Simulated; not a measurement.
# Rh3In3Tm3, a composed functional: a self-consistent calculation at fixed positions

Program: an electronic-structure code (development build), plane waves with its own PAW datasets. The cell is strained, with displaced atoms. It was generated, and needn't be a real material.

## Input

Lengths are in Å, energies in eV and positions fractional. Keys for the starting density, mixing and convergence are left out.

```yaml
crystal:
  lattice:
    - [3.695922, 6.308944, -0.027834]
    - [-3.7082, 6.316032, 0.045259]
    - [-0.03722, 0.005123, 3.76554]
  atoms:
    - { symbol: Rh, position: [0.028805, 0.995806, 0.540008] }
    - { symbol: In, position: [0.747727, 0.284563, 0.96043] }
    - { symbol: In, position: [0.292122, 0.011801, 0.043064] }
    - { symbol: In, position: [0.983616, 0.781187, 0.978513] }
    - { symbol: Tm, position: [0.398005, 0.59254, 0.476962] }
    - { symbol: Tm, position: [0.59736, 0.017489, 0.48534] }
    - { symbol: Tm, position: [0.053347, 0.446953, 0.524307] }
    - { symbol: Rh, position: [0.377163, 0.28292, 0.99899] }
    - { symbol: Rh, position: [0.757865, 0.573837, 0.054666] }
kpoints:
  mp_grid: { grid: [3, 3, 5], shift: [0.5, 0.0, 0.5] }
magnetization:
  spin_polarized: false
scf:
  occupations: { method: fermi_dirac }
  lower_state_search: "off"
hamiltonian:
  pseudopotentials: { kind: paw }
  xc:
    exchange: { pbe: { weight: 1.0, kappa: 0.805, mu: 0.2741 } }
    correlation: lyp
basis:
  ecutwfc: 420
```

## Result

- Free energy: -75146.1811 eV per cell, -8349.5757 eV per atom (its zero depends on the PAW datasets)
- Energy extrapolated to zero smearing: -75145.6311 eV per cell
- Valence electrons: 159
- k-points at the start of the run: 23
- Spin: not polarised

Electrons near each atom are the smooth valence density's integral over a sphere (radii in Å: Rh 1.40, In 1.40, Tm 1.40). The spheres may overlap, only waves up to 11 Å⁻¹ are summed, and the values aren't ionic charges.

| Atom | Electrons |
|---|---|
| Rh 1 | 16.50 |
| In 2 | 12.04 |
| In 3 | 11.86 |
| In 4 | 11.90 |
| Tm 5 | 21.03 |
| Tm 6 | 21.18 |
| Tm 7 | 21.23 |
| Rh 8 | 16.73 |
| Rh 9 | 16.66 |

Long-wave Fourier components of the smooth valence density, as its integral over the cell times exp(-iG·r), in electrons:

| h k l | d, Å | Re | Im |
|---|---|---|---|
| 0 1 0 | 6.391 | -6.83 | -6.17 |
| 1 0 0 | 6.381 | -1.04 | -3.88 |
| 1 1 0 | 6.312 | -7.88 | 10.5 |
| 0 0 1 | 3.765 | -14.0 | -1.48 |
| 1 -1 0 | 3.701 | -3.25 | -4.65 |
| 1 2 0 | 3.662 | 8.32 | 23.5 |
| 2 1 0 | 3.655 | 2.98 | -13.5 |
| 0 1 1 | 3.270 | 1.55 | -6.91 |
| 1 0 -1 | 3.265 | -2.25 | 1.91 |
| 1 1 1 | 3.237 | -8.93 | -7.09 |
| 1 1 -1 | 3.230 | 0.26 | -14.5 |
| 1 0 1 | 3.221 | -1.21 | 21.3 |
| 0 1 -1 | 3.218 | -7.17 | -11.0 |
| 0 2 0 | 3.196 | 36.4 | -7.13 |

This state isn't known to be the ground state.
